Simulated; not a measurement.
# Ga2Rh6Yb2, PBE: a self-consistent calculation at fixed positions

Program: an electronic-structure code (development build), plane waves with its own PAW datasets. The cell is a crystal's, with a point defect. It was generated, and needn't be a real material.

## Input

Lengths are in Å, energies in eV and positions fractional. Keys for the starting density, mixing and convergence are left out.

```yaml
crystal:
  lattice:
    - [8.9258, 0.107305, 0.050801]
    - [0.053653, 4.448434, 0.00264]
    - [0.025401, 0.00264, 4.545299]
  atoms:
    - { symbol: Ga, position: [0.248258, 0.49468, 0.500802] }
    - { symbol: Rh, position: [0.752336, 0.481724, 0.51292] }
    - { symbol: Yb, position: [0.993904, 0.993987, 0.998074] }
    - { symbol: Yb, position: [0.5003, 0.016456, 0.969923] }
    - { symbol: Rh, position: [0.001744, 0.522776, 0.502274] }
    - { symbol: Rh, position: [0.499327, 0.499302, 0.504488] }
    - { symbol: Rh, position: [0.249047, 0.004469, 0.494176] }
    - { symbol: Ga, position: [0.752016, 0.026614, 0.482851] }
    - { symbol: Rh, position: [0.251918, 0.493146, 0.99573] }
    - { symbol: Rh, position: [0.750781, 0.509098, 0.999781] }
kpoints:
  mp_grid: { grid: [2, 4, 4], shift: [0.0, 0.5, 0.0] }
magnetization:
  spin_polarized: false
scf:
  occupations: { method: fermi_dirac }
  lower_state_search: "off"
hamiltonian:
  pseudopotentials: { kind: paw }
  xc: pbe
basis:
  ecutwfc: 420
```

## Result

- Free energy: -73569.8753 eV per cell, -7356.9875 eV per atom (its zero depends on the PAW datasets)
- Energy extrapolated to zero smearing: -73569.5829 eV per cell
- Valence electrons: 176
- k-points at the start of the run: 16
- Spin: not polarised

Electrons near each atom are the smooth valence density's integral over a sphere (radii in Å: Ga 1.40, Rh 1.40, Yb 1.40). The spheres may overlap, only waves up to 11 Å⁻¹ are summed, and the values aren't ionic charges.

| Atom | Electrons |
|---|---|
| Ga 1 | 13.70 |
| Rh 2 | 17.53 |
| Yb 3 | 21.97 |
| Yb 4 | 21.98 |
| Rh 5 | 16.50 |
| Rh 6 | 16.44 |
| Rh 7 | 16.37 |
| Ga 8 | 12.72 |
| Rh 9 | 16.29 |
| Rh 10 | 16.54 |

Long-wave Fourier components of the smooth valence density, as its integral over the cell times exp(-iG·r), in electrons:

| h k l | d, Å | Re | Im |
|---|---|---|---|
| 1 0 0 | 8.923 | 0.49 | 0.53 |
| 0 0 1 | 4.545 | -9.78 | 4.45 |
| 2 0 0 | 4.462 | -9.50 | 1.99 |
| 0 1 0 | 4.447 | -15.2 | -3.33 |
| 1 0 1 | 4.069 | -0.32 | -2.40 |
| 1 0 -1 | 4.032 | -0.25 | 4.68 |
| 1 1 0 | 4.019 | 1.42 | 0.26 |
| 1 -1 0 | 3.943 | -0.99 | -8.74 |
| 2 0 1 | 3.202 | 29.7 | 5.60 |
| 2 1 0 | 3.188 | 33.9 | 4.79 |
| 0 1 1 | 3.180 | 33.6 | 1.27 |
| 0 1 -1 | 3.177 | 33.1 | 0.80 |
| 2 0 -1 | 3.166 | 29.6 | -2.46 |
| 2 -1 0 | 3.113 | 33.4 | -2.76 |

This state isn't known to be the ground state.
